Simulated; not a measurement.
# SmO6Ba2Re, PBE: a self-consistent calculation at fixed positions

Program: an electronic-structure code (development build), plane waves with its own PAW datasets. The cell is disordered. It was generated, and needn't be a real material.

## Input

Lengths are in Å, energies in eV and positions fractional. Keys for the starting density, mixing and convergence are left out.

```yaml
crystal:
  lattice:
    - [5.8036, -1.1342, -0.368983]
    - [0.274988, 5.543217, 0.389765]
    - [-0.003417, 1.005486, 4.921705]
  atoms:
    - { symbol: Sm, position: [0.272687, 0.668208, 0.808108] }
    - { symbol: O, position: [0.556178, 0.025474, 0.849095] }
    - { symbol: O, position: [0.392805, 0.984403, 0.115535] }
    - { symbol: O, position: [0.63908, 0.827614, 0.170344] }
    - { symbol: O, position: [0.946728, 0.859897, 0.539447] }
    - { symbol: O, position: [0.620736, 0.045369, 0.524136] }
    - { symbol: O, position: [0.217628, 0.055506, 0.452969] }
    - { symbol: Ba, position: [0.990417, 0.08555, 0.93677] }
    - { symbol: Ba, position: [0.941144, 0.483267, 0.317326] }
    - { symbol: Re, position: [0.708171, 0.553023, 0.763485] }
kpoints:
  mp_grid: { grid: [3, 4, 4], shift: [0.0, 0.0, 0.0] }
magnetization:
  spin_polarized: false
scf:
  occupations: { method: fermi_dirac }
  lower_state_search: "off"
hamiltonian:
  pseudopotentials: { kind: paw }
  xc: pbe
basis:
  ecutwfc: 420
```

## Result

- Free energy: -34394.1257 eV per cell, -3439.4126 eV per atom (its zero depends on the PAW datasets)
- Energy extrapolated to zero smearing: -34393.6803 eV per cell
- Valence electrons: 87
- k-points at the start of the run: 26
- Spin: not polarised

Electrons near each atom are the smooth valence density's integral over a sphere (radii in Å: Sm 1.40, O 0.95, Ba 1.40, Re 1.40). The spheres may overlap, only waves up to 11 Å⁻¹ are summed, and the values aren't ionic charges.

| Atom | Electrons |
|---|---|
| Sm 1 | 13.87 |
| O 2 | 5.50 |
| O 3 | 5.45 |
| O 4 | 5.42 |
| O 5 | 5.55 |
| O 6 | 5.39 |
| O 7 | 5.43 |
| Ba 8 | 7.57 |
| Ba 9 | 7.62 |
| Re 10 | 13.49 |

Long-wave Fourier components of the smooth valence density, as its integral over the cell times exp(-iG·r), in electrons:

| h k l | d, Å | Re | Im |
|---|---|---|---|
| 1 0 0 | 5.849 | -1.86 | 5.23 |
| 0 1 0 | 5.318 | 8.57 | 16.1 |
| 0 0 1 | 4.830 | 2.49 | 16.3 |
| 1 -1 0 | 4.205 | -8.38 | -2.47 |
| 0 1 1 | 4.146 | -9.59 | -7.04 |
| 1 0 -1 | 3.846 | -6.10 | 1.16 |
| 1 1 0 | 3.711 | -5.05 | -8.84 |
| 1 -1 -1 | 3.655 | -4.72 | 9.10 |
| 1 0 1 | 3.613 | -7.86 | -6.94 |
| 0 1 -1 | 3.190 | 4.54 | 11.8 |
| 1 1 1 | 3.163 | -0.85 | 9.07 |
| 2 0 0 | 2.925 | -6.26 | -4.93 |
| 1 -1 1 | 2.840 | -3.87 | 6.53 |
| 1 1 -1 | 2.763 | 3.96 | -17.7 |

This state isn't known to be the ground state.
